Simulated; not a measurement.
# Nb2Ca6I4, r2SCAN with spin-orbit coupling: a self-consistent calculation at fixed positions

Program: an electronic-structure code (development build), plane waves with its own PAW datasets. The cell is a known structure type with other elements put in, at an estimated volume. It was generated, and needn't be a real material.

## Input

Lengths are in Å, energies in eV and positions fractional. Keys for the starting density, mixing and convergence are left out.

```yaml
crystal:
  lattice:
    - [5.094705, 6.534164, 0.0]
    - [5.094705, -6.534164, 0.0]
    - [0.0, 0.0, -5.999179]
  atoms:
    - { symbol: Nb, position: [0.69299, 0.30701, 0.75] }
    - { symbol: Nb, position: [0.30701, 0.69299, 0.25] }
    - { symbol: Ca, position: [0.1105, 0.8895, 0.75] }
    - { symbol: Ca, position: [0.8895, 0.1105, 0.25] }
    - { symbol: Ca, position: [0.59063, 0.81357, 0.75] }
    - { symbol: Ca, position: [0.40937, 0.18643, 0.25] }
    - { symbol: Ca, position: [0.81357, 0.59063, 0.25] }
    - { symbol: Ca, position: [0.18643, 0.40937, 0.75] }
    - { symbol: I, position: [0.149, 0.149, 0.0] }
    - { symbol: I, position: [0.851, 0.851, 0.5] }
    - { symbol: I, position: [0.851, 0.851, 0.0] }
    - { symbol: I, position: [0.149, 0.149, 0.5] }
kpoints:
  mp_grid: { grid: [3, 3, 3], shift: [0.5, 0.5, 0.0] }
magnetization:
  noncollinear: true
  spin_orbit: true
scf:
  occupations: { method: fermi_dirac, width: 0.0965 }
hamiltonian:
  pseudopotentials: { kind: paw_fr }
  xc: r2scan
basis:
  ecutwfc: 500
```

## Result

- Free energy: -50089.2810 eV per cell, -4174.1068 eV per atom (its zero depends on the PAW datasets)
- Energy extrapolated to zero smearing: -50088.9768 eV per cell
- Valence electrons: 154
- k-points at the start of the run: 8
- Spin: spinor wavefunctions, with every site's spin moment under 0.01 μB

Electrons near each atom are the smooth valence density's integral over a sphere (radii in Å: Nb 1.40, Ca 1.40, I 1.40). The spheres may overlap, only waves up to 11 Å⁻¹ are summed, and the values aren't ionic charges.

| Atom | Electrons |
|---|---|
| Nb 1 | 10.88 |
| Nb 2 | 10.88 |
| Ca 3 | 9.02 |
| Ca 4 | 9.02 |
| Ca 5 | 8.63 |
| Ca 6 | 8.63 |
| Ca 7 | 8.63 |
| Ca 8 | 8.63 |
| I 9 | 15.65 |
| I 10 | 15.65 |
| I 11 | 15.65 |
| I 12 | 15.65 |

Long-wave Fourier components of the smooth valence density, as its integral over the cell times exp(-iG·r), in electrons:

| h k l | d, Å | Re | Im |
|---|---|---|---|
| 0 1 0 | 8.036 | 34.4 | 0.00 |
| 1 0 0 | 8.036 | 34.4 | 0.00 |
| 1 -1 0 | 6.534 | 51.7 | 0.00 |
| 1 1 0 | 5.095 | -6.17 | 0.00 |
| 0 1 1 | 4.807 | 2.73 | 0.00 |
| 0 1 -1 | 4.807 | -2.73 | 0.00 |
| 1 0 1 | 4.807 | -2.73 | 0.00 |
| 1 0 -1 | 4.807 | 2.73 | 0.00 |
| 1 -1 1 | 4.419 | -2.06 | 0.00 |
| 1 -1 -1 | 4.419 | 2.06 | 0.00 |
| 0 2 0 | 4.018 | -29.1 | 0.00 |
| 2 0 0 | 4.018 | -29.1 | 0.00 |
| 1 -2 0 | 4.005 | 42.0 | 0.00 |
| 2 -1 0 | 4.005 | 42.0 | 0.00 |

A later search on this cell and these settings reached a state 290 meV per atom lower, so the state above isn't the ground state.
